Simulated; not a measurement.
# In4Li2Ru2, LDA: a self-consistent calculation at fixed positions

Program: an electronic-structure code (development build), plane waves with its own PAW datasets. The cell is strained, with displaced atoms. It was generated, and needn't be a real material.

## Input

Lengths are in Å, energies in eV and positions fractional. Keys for the starting density, mixing and convergence are left out.

```yaml
crystal:
  lattice:
    - [-3.198069, 0.091636, 3.327028]
    - [3.159392, -0.065387, 3.288352]
    - [-0.157022, 6.439646, 0.026249]
  atoms:
    - { symbol: In, position: [0.982213, 0.506927, 0.226475] }
    - { symbol: In, position: [0.49425, 0.988309, 0.733975] }
    - { symbol: In, position: [0.02004, 0.48753, 0.740707] }
    - { symbol: In, position: [0.507886, 0.982563, 0.25481] }
    - { symbol: Li, position: [0.994476, 0.984958, 0.992232] }
    - { symbol: Li, position: [0.498139, 0.476491, 0.512467] }
    - { symbol: Ru, position: [0.97125, 0.999168, 0.487173], spin: 2, spin_axis: [-0.69764, 0.14576, 0.70147] }
    - { symbol: Ru, position: [0.484411, 0.517806, 0.007821], spin: 2, spin_axis: [0.83407, -0.33123, -0.44115] }
kpoints:
  mp_grid: { grid: [4, 4, 3], shift: [0.5, 0.5, 0.0] }
magnetization:
  noncollinear: true
  spin_orbit: false
scf:
  occupations: { method: fermi_dirac }
hamiltonian:
  pseudopotentials: { kind: paw }
  xc: lda
basis:
  ecutwfc: 420
```

## Result

- Free energy: -33749.6765 eV per cell, -4218.7096 eV per atom (its zero depends on the PAW datasets)
- Energy extrapolated to zero smearing: -33749.6211 eV per cell
- Valence electrons: 90
- k-points at the start of the run: 24
- Spin: spinor wavefunctions, with every site's spin moment under 0.01 μB

Electrons near each atom are the smooth valence density's integral over a sphere (radii in Å: In 1.40, Li 1.40, Ru 1.40). The spheres may overlap, only waves up to 11 Å⁻¹ are summed, and the values aren't ionic charges.

| Atom | Electrons |
|---|---|
| In 1 | 11.67 |
| In 2 | 11.63 |
| In 3 | 11.61 |
| In 4 | 11.68 |
| Li 5 | 2.90 |
| Li 6 | 2.95 |
| Ru 7 | 15.18 |
| Ru 8 | 15.17 |

Long-wave Fourier components of the smooth valence density, as its integral over the cell times exp(-iG·r), in electrons:

| h k l | d, Å | Re | Im |
|---|---|---|---|
| 0 0 1 | 6.434 | -0.44 | -1.47 |
| 1 0 0 | 4.608 | -0.28 | 1.11 |
| 0 1 0 | 4.555 | 0.05 | 2.87 |
| 1 0 1 | 3.821 | -13.8 | -3.25 |
| 0 1 -1 | 3.771 | -22.3 | 2.29 |
| 1 0 -1 | 3.676 | -19.3 | -2.56 |
| 0 1 1 | 3.666 | -19.0 | 1.27 |
| 1 1 0 | 3.307 | -7.87 | 0.83 |
| 0 0 2 | 3.217 | -7.17 | -3.90 |
| 1 -1 0 | 3.176 | -7.55 | 5.50 |
| 1 1 1 | 2.951 | 0.11 | -2.98 |
| 1 1 -1 | 2.933 | 0.89 | -0.98 |
| 1 -1 1 | 2.905 | -1.19 | -0.86 |
| 1 -1 -1 | 2.794 | 1.68 | 1.12 |

This state isn't known to be the ground state.
